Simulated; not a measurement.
# Ge4Rh4Dy4, PBEsol +U: a self-consistent calculation at fixed positions

Program: an electronic-structure code (development build), plane waves with its own PAW datasets. The cell is a known structure type with other elements put in, then strained and with its atoms displaced. It was generated, and needn't be a real material.

## Input

Lengths are in Å, energies in eV and positions fractional. Keys for the starting density, mixing and convergence are left out.

```yaml
crystal:
  lattice:
    - [7.119735, 0.048061, -0.008466]
    - [0.029839, 4.401573, 0.017349]
    - [-0.00916, 0.030237, 7.707267]
  atoms:
    - { symbol: Ge, position: [0.814743, 0.285213, 0.552191] }
    - { symbol: Ge, position: [0.676716, 0.760882, 0.076871] }
    - { symbol: Ge, position: [0.333743, 0.234482, 0.920006] }
    - { symbol: Ge, position: [0.159145, 0.763256, 0.433571] }
    - { symbol: Rh, position: [0.234025, 0.263043, 0.624233] }
    - { symbol: Rh, position: [0.296486, 0.75361, 0.113426] }
    - { symbol: Rh, position: [0.730879, 0.275973, 0.905068] }
    - { symbol: Rh, position: [0.795507, 0.755355, 0.392281] }
    - { symbol: Dy, position: [0.990654, 0.274816, 0.197284] }
    - { symbol: Dy, position: [0.491666, 0.733754, 0.692782] }
    - { symbol: Dy, position: [0.499976, 0.259607, 0.310505] }
    - { symbol: Dy, position: [0.018016, 0.737073, 0.824178] }
kpoints:
  mp_grid: { grid: [3, 4, 3], shift: [0.0, 0.5, 0.5] }
magnetization:
  spin_polarized: false
scf:
  occupations: { method: fermi_dirac, width: 0.0246 }
hamiltonian:
  pseudopotentials: { kind: paw }
  xc: pbesol
  hubbard:
    projectors: all-electron-ortho-atomic
    sites: [{ species: Dy, l: f, u_eff: 7.45 }]
basis:
  ecutwfc: 420
```

## Result

- Free energy: -84339.9585 eV per cell, -7028.3299 eV per atom (its zero depends on the PAW datasets)
- Energy extrapolated to zero smearing: -84339.9463 eV per cell
- Valence electrons: 204
- k-points at the start of the run: 18
- Spin: not polarised

Electrons near each atom are the smooth valence density's integral over a sphere (radii in Å: Ge 1.40, Rh 1.40, Dy 1.40). The spheres may overlap, only waves up to 11 Å⁻¹ are summed, and the values aren't ionic charges.

| Atom | Electrons |
|---|---|
| Ge 1 | 12.98 |
| Ge 2 | 13.02 |
| Ge 3 | 13.05 |
| Ge 4 | 12.94 |
| Rh 5 | 16.32 |
| Rh 6 | 16.24 |
| Rh 7 | 16.24 |
| Rh 8 | 16.38 |
| Dy 9 | 18.08 |
| Dy 10 | 18.07 |
| Dy 11 | 18.04 |
| Dy 12 | 18.05 |

Eigenvalues of the Hubbard occupation matrices (for one spin):

- Dy 9 4f: 0.00 0.00 0.98 0.99 0.99 0.99 0.99
- Dy 10 4f: 0.00 0.00 0.98 0.99 0.99 0.99 0.99
- Dy 11 4f: 0.00 0.00 0.98 0.99 0.99 0.99 0.99
- Dy 12 4f: 0.00 0.00 0.98 0.99 0.99 0.99 0.99

Long-wave Fourier components of the smooth valence density, as its integral over the cell times exp(-iG·r), in electrons:

| h k l | d, Å | Re | Im |
|---|---|---|---|
| 0 0 1 | 7.707 | 1.14 | -1.92 |
| 1 0 0 | 7.119 | -0.67 | -0.55 |
| 1 0 -1 | 5.236 | -12.0 | 2.22 |
| 1 0 1 | 5.223 | 3.13 | -2.58 |
| 0 1 0 | 4.401 | -8.55 | 0.55 |
| 0 0 2 | 3.853 | -5.06 | 3.83 |
| 0 1 1 | 3.835 | -2.60 | -2.04 |
| 0 1 -1 | 3.809 | 5.61 | 3.59 |
| 1 1 0 | 3.766 | 0.70 | -1.45 |
| 1 -1 0 | 3.721 | -5.09 | -6.55 |
| 2 0 0 | 3.560 | -11.2 | 6.84 |
| 1 0 -2 | 3.392 | 18.9 | 0.73 |
| 1 1 1 | 3.391 | 1.75 | -3.17 |
| 1 0 2 | 3.385 | -13.6 | 15.3 |

This state isn't known to be the ground state.
